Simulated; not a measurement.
# Cd3AgTl4Sb4, a composed functional: a self-consistent calculation at fixed positions

Program: an electronic-structure code (development build), plane waves with its own PAW datasets. The cell is a crystal's, with a point defect. It was generated, and needn't be a real material.

## Input

Lengths are in Å, energies in eV and positions fractional. Keys for the starting density, mixing and convergence are left out.

```yaml
crystal:
  lattice:
    - [8.318818, -0.001189, 0.062212]
    - [-0.00071, 4.865563, 0.071901]
    - [0.064776, 0.125315, 8.400445]
  atoms:
    - { symbol: Cd, position: [0.836546, 0.748314, 0.409092] }
    - { symbol: Cd, position: [0.653299, 0.298334, 0.922879] }
    - { symbol: Cd, position: [0.339298, 0.771029, 0.070579] }
    - { symbol: Ag, position: [0.153469, 0.246589, 0.573806] }
    - { symbol: Tl, position: [0.518032, 0.765932, 0.692806] }
    - { symbol: Tl, position: [0.972608, 0.353683, 0.160344] }
    - { symbol: Tl, position: [0.982743, 0.679939, 0.835276] }
    - { symbol: Tl, position: [0.519007, 0.280665, 0.313652] }
    - { symbol: Sb, position: [0.72284, 0.740178, 0.102299] }
    - { symbol: Sb, position: [0.825409, 0.318048, 0.625228] }
    - { symbol: Sb, position: [0.188958, 0.692628, 0.380308] }
    - { symbol: Sb, position: [0.288256, 0.256328, 0.895044] }
kpoints:
  mp_grid: { grid: [2, 4, 2], shift: [0.5, 0.0, 0.5] }
magnetization:
  spin_polarized: false
scf:
  occupations: { method: fermi_dirac, width: 0.0178 }
  lower_state_search: "off"
hamiltonian:
  pseudopotentials: { kind: paw }
  xc: { exchange: { rpw86: 0.48, pbe: 0.52 }, correlation: pbe }
basis:
  ecutwfc: 420
```

## Result

- Free energy: -104412.5240 eV per cell, -8701.0437 eV per atom (its zero depends on the PAW datasets)
- Energy extrapolated to zero smearing: -104412.5207 eV per cell
- Valence electrons: 191
- k-points at the start of the run: 8
- Spin: not polarised

Electrons near each atom are the smooth valence density's integral over a sphere (radii in Å: Cd 1.40, Ag 1.40, Tl 1.40, Sb 1.40). The spheres may overlap, only waves up to 11 Å⁻¹ are summed, and the values aren't ionic charges.

| Atom | Electrons |
|---|---|
| Cd 1 | 18.78 |
| Cd 2 | 18.78 |
| Cd 3 | 18.74 |
| Ag 4 | 18.03 |
| Tl 5 | 11.19 |
| Tl 6 | 11.31 |
| Tl 7 | 11.29 |
| Tl 8 | 11.19 |
| Sb 9 | 13.20 |
| Sb 10 | 13.15 |
| Sb 11 | 13.08 |
| Sb 12 | 13.08 |

Long-wave Fourier components of the smooth valence density, as its integral over the cell times exp(-iG·r), in electrons:

| h k l | d, Å | Re | Im |
|---|---|---|---|
| 0 0 1 | 8.397 | 7.52 | -0.60 |
| 1 0 0 | 8.318 | 4.98 | 6.52 |
| 1 0 1 | 5.955 | -25.9 | -0.46 |
| 1 0 -1 | 5.865 | -27.4 | 1.48 |
| 0 1 0 | 4.864 | -24.2 | 2.93 |
| 0 1 1 | 4.264 | 25.5 | 1.70 |
| 1 -1 0 | 4.200 | -7.20 | -9.20 |
| 0 0 2 | 4.199 | 20.1 | 3.51 |
| 1 1 0 | 4.198 | -13.0 | -7.46 |
| 2 0 0 | 4.159 | -24.9 | 2.90 |
| 0 1 -1 | 4.156 | -28.9 | 0.81 |
| 1 1 1 | 3.806 | 25.9 | -4.98 |
| 1 -1 -1 | 3.784 | -14.1 | -9.14 |
| 1 0 2 | 3.771 | -0.76 | -8.08 |

This state isn't known to be the ground state.
